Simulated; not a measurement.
# CN2H4, BLYP: a self-consistent calculation at fixed positions

Program: an electronic-structure code (development build), plane waves with its own PAW datasets. The system is an isolated atom, molecule or cluster in a periodic box.

## Input

Lengths are in Å, energies in eV and positions fractional. Keys for the starting density, mixing and convergence are left out.

```yaml
crystal:
  lattice:
    - [11.609607, 0.0, 0.0]
    - [0.0, 11.802279, 0.0]
    - [0.0, 0.0, 10.811295]
  atoms:
    - { symbol: C, position: [0.529385875, 0.427767428, 0.497031621] }
    - { symbol: "N", position: [0.547214861, 0.554044808, 0.454780868] }
    - { symbol: "N", position: [0.473026433, 0.614342462, 0.424679326] }
    - { symbol: H, position: [0.477165737, 0.39067568, 0.422460845] }
    - { symbol: H, position: [0.498231295, 0.423299994, 0.578992353] }
    - { symbol: H, position: [0.607942111, 0.385657538, 0.490943679] }
    - { symbol: H, position: [0.392057889, 0.57878066, 0.421007647] }
kpoints:
  mp_grid: { grid: [1, 1, 1], shift: [0.0, 0.0, 0.0] }
magnetization:
  spin_polarized: false
scf:
  occupations: { method: methfessel_paxton, width: 0.1761 }
  lower_state_search: "off"
hamiltonian:
  pseudopotentials: { kind: paw }
  xc: blyp
basis:
  ecutwfc: 420
```

## Result

- Free energy: -1084.3753 eV per cell, -154.9108 eV per atom (its zero depends on the PAW datasets)
- Energy extrapolated to zero smearing: -1084.3753 eV per cell
- Valence electrons: 18
- k-points at the start of the run: 1
- Spin: not polarised

Electrons near each atom are the smooth valence density's integral over a sphere (radii in Å: C 1.06, N 1.02, H 0.66). The spheres may overlap, only waves up to 11 Å⁻¹ are summed, and the values aren't ionic charges.

| Atom | Electrons |
|---|---|
| C 1 | 4.72 |
| N 2 | 5.62 |
| N 3 | 5.71 |
| H 4 | 0.87 |
| H 5 | 1.06 |
| H 6 | 0.94 |
| H 7 | 0.96 |

Long-wave Fourier components of the smooth valence density, as its integral over the cell times exp(-iG·r), in electrons:

| h k l | d, Å | Re | Im |
|---|---|---|---|
| 0 1 0 | 11.802 | -14.8 | 2.07 |
| 1 0 0 | 11.610 | -16.6 | 1.28 |
| 0 0 1 | 10.811 | -16.3 | -4.19 |
| 1 1 0 | 8.277 | 14.5 | -3.20 |
| 1 -1 0 | 8.277 | 12.8 | 0.72 |
| 0 1 1 | 7.972 | 15.5 | 1.65 |
| 0 1 -1 | 7.972 | 11.5 | -4.93 |
| 1 0 1 | 7.912 | 14.8 | 2.53 |
| 1 0 -1 | 7.912 | 15.3 | -5.19 |
| 1 1 1 | 6.572 | -14.9 | -0.40 |
| 1 1 -1 | 6.572 | -11.5 | 6.06 |
| 1 -1 1 | 6.572 | -9.71 | -3.11 |
| 1 -1 -1 | 6.572 | -13.7 | 2.53 |
| 0 2 0 | 5.901 | 7.30 | -2.87 |

This state isn't known to be the ground state.
